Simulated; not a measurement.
# F10As2, PBE: a self-consistent calculation at fixed positions

Program: an electronic-structure code (development build), plane waves with its own PAW datasets. The cell matches entry 1540289 of the Crystallography Open Database, at 1.029 times its volume per atom.

## Input

Lengths are in Å, energies in eV and positions fractional. Keys for the starting density, mixing and convergence are left out.

```yaml
crystal:
  lattice:
    - [2.913542, 5.046401, 0.0]
    - [-2.913542, 5.046401, 0.0]
    - [0.0, 0.0, 6.476334]
  atoms:
    - { symbol: F, position: [0.3333, 0.3334, 0.9853] }
    - { symbol: F, position: [0.6666, 0.6667, 0.4853] }
    - { symbol: F, position: [0.3333, 0.3334, 0.5147] }
    - { symbol: F, position: [0.6667, 0.6667, 0.0147] }
    - { symbol: F, position: [0.1681, 0.1681, 0.25] }
    - { symbol: F, position: [0.8319, 0.3362, 0.75] }
    - { symbol: F, position: [0.6638, 0.1681, 0.25] }
    - { symbol: F, position: [0.8319, 0.8319, 0.75] }
    - { symbol: F, position: [0.1681, 0.6638, 0.25] }
    - { symbol: F, position: [0.3362, 0.8319, 0.75] }
    - { symbol: As, position: [0.3333, 0.3334, 0.25] }
    - { symbol: As, position: [0.6666, 0.6667, 0.75] }
kpoints:
  mp_grid: { grid: [4, 4, 3], shift: [0.0, 0.0, 0.0] }
magnetization:
  spin_polarized: false
scf:
  occupations: { method: fermi_dirac }
  lower_state_search: "off"
hamiltonian:
  pseudopotentials: { kind: paw }
  xc: pbe
basis:
  ecutwfc: 420
```

## Result

- Free energy: -17792.4958 eV per cell, -1482.7080 eV per atom (its zero depends on the PAW datasets)
- Energy extrapolated to zero smearing: -17792.4958 eV per cell
- Valence electrons: 100
- k-points at the start of the run: 26
- Spin: not polarised

Electrons near each atom are the smooth valence density's integral over a sphere (radii in Å: F 0.96, As 1.40). The spheres may overlap, only waves up to 11 Å⁻¹ are summed, and the values aren't ionic charges.

| Atom | Electrons |
|---|---|
| F 1 | 6.76 |
| F 2 | 6.76 |
| F 3 | 6.76 |
| F 4 | 6.76 |
| F 5 | 6.77 |
| F 6 | 6.77 |
| F 7 | 6.77 |
| F 8 | 6.77 |
| F 9 | 6.77 |
| F 10 | 6.77 |
| As 11 | 17.65 |
| As 12 | 17.65 |

Long-wave Fourier components of the smooth valence density, as its integral over the cell times exp(-iG·r), in electrons:

| h k l | d, Å | Re | Im |
|---|---|---|---|
| 0 1 0 | 5.046 | -19.1 | 0.01 |
| 1 0 0 | 5.046 | -19.1 | -0.01 |
| 1 1 0 | 5.046 | -19.0 | 0.00 |
| 0 1 1 | 3.981 | -28.2 | 0.01 |
| 0 1 -1 | 3.981 | 28.2 | -0.01 |
| 1 0 1 | 3.981 | -28.2 | 0.00 |
| 1 0 -1 | 3.981 | 28.2 | 0.01 |
| 1 1 1 | 3.981 | 28.2 | 0.00 |
| 1 1 -1 | 3.981 | -28.2 | 0.00 |
| 0 0 2 | 3.238 | -31.5 | 0.00 |
| 1 -1 0 | 2.913 | 29.8 | 0.02 |
| 1 2 0 | 2.913 | 29.8 | -0.02 |
| 2 1 0 | 2.913 | 29.8 | 0.01 |
| 0 1 2 | 2.725 | -5.74 | 0.00 |

This state isn't known to be the ground state.
